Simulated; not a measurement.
# Ba2Zn2S2O2, r2SCAN: a self-consistent calculation at fixed positions

Program: an electronic-structure code (development build), plane waves with its own PAW datasets. The cell is a slab in vacuum. It was generated, and needn't be a real material.

## Input

Lengths are in Å, energies in eV and positions fractional. Keys for the starting density, mixing and convergence are left out.

```yaml
crystal:
  lattice:
    - [4.072396, 0.0, 0.0]
    - [-0.200335, -6.215529, 0.0]
    - [0.0, 0.0, 22.67397839]
  atoms:
    - { symbol: Ba, position: [0.533241, 0.763688, 0.45065675] }
    - { symbol: Ba, position: [0.046926, 0.248708, 0.61832158] }
    - { symbol: Zn, position: [0.5353, 0.744426, 0.62512093] }
    - { symbol: Zn, position: [0.059572, 0.265209, 0.43644864] }
    - { symbol: S, position: [0.11368, 0.744167, 0.55641155] }
    - { symbol: S, position: [0.5484, 0.274987, 0.49995125] }
    - { symbol: O, position: [0.054683, 0.974989, 0.37487907] }
    - { symbol: O, position: [0.045776, 0.511209, 0.38752385] }
kpoints:
  mp_grid: { grid: [5, 3, 1], shift: [0.5, 0.5, 0.0] }
magnetization:
  spin_polarized: false
scf:
  occupations: { method: fermi_dirac }
  lower_state_search: "off"
hamiltonian:
  pseudopotentials: { kind: paw }
  xc: r2scan
efield:
  axis: 3
  dipole_correction: true
  amplitude: 0.181
basis:
  ecutwfc: 500
```

## Result

- Free energy: -21529.6310 eV per cell, -2691.2039 eV per atom (its zero depends on the PAW datasets)
- Energy extrapolated to zero smearing: -21529.4707 eV per cell
- Valence electrons: 68
- k-points at the start of the run: 8
- Spin: not polarised

Electrons near each atom are the smooth valence density's integral over a sphere (radii in Å: Ba 1.40, Zn 1.40, S 1.32, O 0.95). The spheres may overlap, only waves up to 11 Å⁻¹ are summed, and the values aren't ionic charges.

| Atom | Electrons |
|---|---|
| Ba 1 | 7.33 |
| Ba 2 | 7.30 |
| Zn 3 | 11.05 |
| Zn 4 | 11.30 |
| S 5 | 5.31 |
| S 6 | 5.29 |
| O 7 | 5.29 |
| O 8 | 5.42 |

Long-wave Fourier components of the smooth valence density, as its integral over the cell times exp(-iG·r), in electrons:

| h k l | d, Å | Re | Im |
|---|---|---|---|
| 0 0 1 | 22.674 | -56.0 | 1.17 |
| 0 0 2 | 11.337 | 27.1 | 1.07 |
| 0 0 3 | 7.558 | 3.18 | -6.76 |
| 0 1 0 | 6.215 | -1.80 | 1.80 |
| 0 1 1 | 5.994 | -3.89 | -0.54 |
| 0 1 -1 | 5.994 | 7.71 | 0.20 |
| 0 0 4 | 5.668 | -20.7 | 12.7 |
| 0 1 2 | 5.450 | 7.37 | -3.52 |
| 0 1 -2 | 5.450 | -11.3 | -3.61 |
| 0 1 3 | 4.801 | -8.11 | 7.73 |
| 0 1 -3 | 4.801 | 11.2 | 5.75 |
| 0 0 5 | 4.535 | 21.0 | -15.1 |
| 0 1 4 | 4.188 | 6.87 | -9.01 |
| 0 1 -4 | 4.188 | -7.54 | -5.02 |

This state isn't known to be the ground state.
